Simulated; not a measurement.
# Pb4Mg4Ba2, PBE: a self-consistent calculation at fixed positions

Program: an electronic-structure code (development build), plane waves with its own PAW datasets. The cell is strained, with displaced atoms. It was generated, and needn't be a real material.

## Input

Lengths are in Å, energies in eV and positions fractional. Keys for the starting density, mixing and convergence are left out.

```yaml
crystal:
  lattice:
    - [5.011576, -0.002892, -0.008041]
    - [-0.002892, 4.984941, -0.033723]
    - [-0.019476, -0.081678, 12.177348]
  atoms:
    - { symbol: Pb, position: [0.982177, 0.490327, 0.868326] }
    - { symbol: Pb, position: [0.492255, 0.008506, 0.1287] }
    - { symbol: Mg, position: [0.033132, 0.006095, 0.997145] }
    - { symbol: Mg, position: [0.51554, 0.483132, 0.9972] }
    - { symbol: Mg, position: [0.996827, 0.49009, 0.634911] }
    - { symbol: Mg, position: [0.520283, 0.008744, 0.363554] }
    - { symbol: Ba, position: [0.977744, 0.523646, 0.262678] }
    - { symbol: Ba, position: [0.512367, 0.016432, 0.750063] }
    - { symbol: Pb, position: [0.988269, 0.992348, 0.505646] }
    - { symbol: Pb, position: [0.513747, 0.499254, 0.506274] }
kpoints:
  mp_grid: { grid: [4, 4, 2], shift: [0.0, 0.0, 0.0] }
magnetization:
  spin_polarized: false
scf:
  occupations: { method: gaussian, width: 0.0489 }
  lower_state_search: "off"
hamiltonian:
  pseudopotentials: { kind: paw }
  xc: pbe
basis:
  ecutwfc: 420
```

## Result

- Free energy: -67223.4921 eV per cell, -6722.3492 eV per atom (its zero depends on the PAW datasets)
- Energy extrapolated to zero smearing: -67223.4895 eV per cell
- Valence electrons: 116
- k-points at the start of the run: 20
- Spin: not polarised

Electrons near each atom are the smooth valence density's integral over a sphere (radii in Å: Pb 1.40, Mg 1.40, Ba 1.40). The spheres may overlap, only waves up to 11 Å⁻¹ are summed, and the values aren't ionic charges.

| Atom | Electrons |
|---|---|
| Pb 1 | 12.21 |
| Pb 2 | 12.19 |
| Mg 3 | 8.88 |
| Mg 4 | 8.88 |
| Mg 5 | 8.97 |
| Mg 6 | 8.93 |
| Ba 7 | 7.34 |
| Ba 8 | 7.35 |
| Pb 9 | 12.11 |
| Pb 10 | 12.11 |

Long-wave Fourier components of the smooth valence density, as its integral over the cell times exp(-iG·r), in electrons:

| h k l | d, Å | Re | Im |
|---|---|---|---|
| 0 0 1 | 12.177 | -2.55 | 1.49 |
| 0 0 2 | 6.088 | 22.8 | -0.01 |
| 1 0 0 | 5.012 | -0.16 | 4.18 |
| 0 1 0 | 4.985 | 0.07 | -2.72 |
| 1 0 -1 | 4.640 | -0.67 | -19.0 |
| 0 1 -1 | 4.635 | -0.89 | 14.2 |
| 1 0 1 | 4.629 | -1.17 | 12.9 |
| 0 1 1 | 4.591 | 2.34 | -18.0 |
| 0 0 3 | 4.059 | -3.87 | 2.63 |
| 0 1 -2 | 3.883 | 0.18 | 3.32 |
| 1 0 -2 | 3.875 | 2.10 | -4.88 |
| 1 0 2 | 3.863 | -2.53 | 3.51 |
| 0 1 2 | 3.832 | 0.09 | -4.69 |
| 1 -1 0 | 3.536 | -8.80 | -5.23 |

This state isn't known to be the ground state.
